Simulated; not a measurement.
# Ni2O4Ag4, r2SCAN: a self-consistent calculation at fixed positions

Program: an electronic-structure code (development build), plane waves with its own PAW datasets. The cell matches entry 1509682 of the Crystallography Open Database, at 0.995 times its volume per atom.

## Input

Lengths are in Å, energies in eV and positions fractional. Keys for the starting density, mixing and convergence are left out.

```yaml
crystal:
  lattice:
    - [5.04033289, 2.91001155, 0.0]
    - [2.52016644, -1.45500578, 0.0]
    - [1.68011762, 0.0, -8.01708233]
  atoms:
    - { symbol: Ni, position: [0.0, 0.0, 0.0] }
    - { symbol: Ni, position: [0.5, 0.0, 0.0] }
    - { symbol: O, position: [0.1947, 0.3894, 0.8733] }
    - { symbol: O, position: [0.6947, 0.3894, 0.8733] }
    - { symbol: O, position: [0.3053, 0.6106, 0.1267] }
    - { symbol: O, position: [0.8053, 0.6106, 0.1267] }
    - { symbol: Ag, position: [0.39555, 0.7911, 0.64113] }
    - { symbol: Ag, position: [0.89555, 0.7911, 0.64113] }
    - { symbol: Ag, position: [0.10445, 0.2089, 0.35887] }
    - { symbol: Ag, position: [0.60445, 0.2089, 0.35887] }
kpoints:
  mp_grid: { grid: [4, 7, 3], shift: [0.5, 0.0, 0.0] }
magnetization:
  spin_polarized: true
scf:
  occupations: { method: fermi_dirac, width: 0.0327 }
hamiltonian:
  pseudopotentials: { kind: paw }
  xc: r2scan
basis:
  ecutwfc: 500
```

## Result

- Free energy: -44376.3203 eV per cell, -4437.6320 eV per atom (its zero depends on the PAW datasets)
- Energy extrapolated to zero smearing: -44376.3154 eV per cell
- Valence electrons: 136
- k-points at the start of the run: 42
- Spin: collinear
- Total spin moment of the cell: about 2.2 μB

Electrons near each atom are the smooth valence density's integral over a sphere (radii in Å: Ni 1.38, O 0.95, Ag 1.40). The spheres may overlap, only waves up to 11 Å⁻¹ are summed, and the values aren't ionic charges. The spin moments are the program's own, from other spheres that don't overlap.

| Atom | Electrons | Spin moment, μB |
|---|---|---|
| Ni 1 | 18.34 | 1.00 |
| Ni 2 | 18.34 | 1.00 |
| O 3 | 5.67 | 0.00 |
| O 4 | 5.67 | 0.00 |
| O 5 | 5.67 | 0.00 |
| O 6 | 5.67 | 0.00 |
| Ag 7 | 18.07 | 0.01 |
| Ag 8 | 18.07 | 0.01 |
| Ag 9 | 18.07 | 0.01 |
| Ag 10 | 18.07 | 0.01 |

Long-wave Fourier components of the smooth valence density, as the integral over the cell of the density times exp(-iG·r), in electrons:

| h k l | d, Å | Re | Im |
|---|---|---|---|
| 0 0 1 | 8.017 | 5.39 | 0.00 |
| 0 0 2 | 4.008 | 17.9 | 0.00 |
| 0 0 3 | 2.672 | 54.1 | 0.00 |
| 2 1 1 | 2.506 | 22.8 | 0.00 |
| 2 0 0 | 2.506 | 23.7 | 0.00 |
| 0 1 0 | 2.506 | 23.7 | 0.00 |
| 2 1 0 | 2.467 | -10.3 | 0.00 |
| 2 0 1 | 2.467 | -16.0 | 0.00 |
| 0 1 1 | 2.467 | -16.0 | 0.00 |
| 2 1 2 | 2.324 | 35.6 | 0.00 |
| 2 0 -1 | 2.324 | 32.6 | 0.00 |
| 0 1 -1 | 2.324 | 32.6 | 0.00 |
| 2 1 -1 | 2.232 | 70.2 | 0.00 |
| 2 0 2 | 2.232 | 66.5 | 0.00 |

This state isn't known to be the ground state.
